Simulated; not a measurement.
# Sn2P2O6H2, PBE: a self-consistent calculation at fixed positions

Program: an electronic-structure code (development build), plane waves with its own PAW datasets. The cell is strained, with displaced atoms. It was generated, and needn't be a real material.

## Input

Lengths are in Å, energies in eV and positions fractional. Keys for the starting density, mixing and convergence are left out.

```yaml
crystal:
  lattice:
    - [4.724287, 0.049869, 4.393246]
    - [3.516379, -6.204891, -0.003211]
    - [2.266787, -0.073757, -4.197892]
  atoms:
    - { symbol: Sn, position: [0.754407, 0.272248, 0.811557] }
    - { symbol: Sn, position: [0.033444, 0.72622, 0.604418] }
    - { symbol: P, position: [0.36131, 0.277552, 0.255901] }
    - { symbol: P, position: [0.643585, 0.722971, 0.022515] }
    - { symbol: O, position: [0.608446, 0.152289, 0.191271] }
    - { symbol: O, position: [0.748954, 0.844097, 0.843191] }
    - { symbol: O, position: [0.150345, 0.433235, 0.975551] }
    - { symbol: O, position: [0.583707, 0.560275, 0.909366] }
    - { symbol: O, position: [0.412016, 0.38464, 0.48936] }
    - { symbol: O, position: [0.797133, 0.613336, 0.371181] }
    - { symbol: H, position: [0.257804, 0.143178, 0.383073] }
    - { symbol: H, position: [0.408663, 0.861461, 0.022258] }
kpoints:
  mp_grid: { grid: [3, 3, 4], shift: [0.0, 0.5, 0.5] }
magnetization:
  spin_polarized: false
scf:
  occupations: { method: fermi_dirac }
  lower_state_search: "off"
hamiltonian:
  pseudopotentials: { kind: paw }
  xc: pbe
basis:
  ecutwfc: 420
```

## Result

- Free energy: -16998.4853 eV per cell, -1416.5404 eV per atom (its zero depends on the PAW datasets)
- Energy extrapolated to zero smearing: -16998.4853 eV per cell
- Valence electrons: 76
- k-points at the start of the run: 18
- Spin: not polarised

Electrons near each atom are the smooth valence density's integral over a sphere (radii in Å: Sn 1.40, P 1.39, O 0.95, H 0.66). The spheres may overlap, only waves up to 11 Å⁻¹ are summed, and the values aren't ionic charges.

| Atom | Electrons |
|---|---|
| Sn 1 | 12.11 |
| Sn 2 | 12.08 |
| P 3 | 8.43 |
| P 4 | 8.89 |
| O 5 | 5.71 |
| O 6 | 5.88 |
| O 7 | 5.99 |
| O 8 | 5.90 |
| O 9 | 5.91 |
| O 10 | 5.90 |
| H 11 | 0.74 |
| H 12 | 0.72 |

Long-wave Fourier components of the smooth valence density, as its integral over the cell times exp(-iG·r), in electrons:

| h k l | d, Å | Re | Im |
|---|---|---|---|
| 0 1 0 | 6.191 | -16.0 | -0.22 |
| 1 0 0 | 5.595 | -2.75 | 17.6 |
| 1 1 0 | 5.556 | -2.15 | 17.6 |
| 0 1 1 | 4.366 | -4.71 | -9.26 |
| 0 0 1 | 4.286 | 4.14 | 10.9 |
| 1 0 -1 | 4.258 | 0.15 | -0.16 |
| 1 -1 -1 | 3.562 | -0.37 | 21.6 |
| 1 1 -1 | 3.457 | 0.23 | -20.9 |
| 1 -1 0 | 3.457 | 1.22 | -9.30 |
| 1 2 0 | 3.429 | 1.56 | -9.83 |
| 1 1 1 | 3.334 | -1.03 | 0.55 |
| 2 1 0 | 3.122 | 2.47 | 10.4 |
| 0 2 1 | 3.121 | -4.77 | -5.23 |
| 0 2 0 | 3.095 | -15.1 | 0.10 |

This state isn't known to be the ground state.
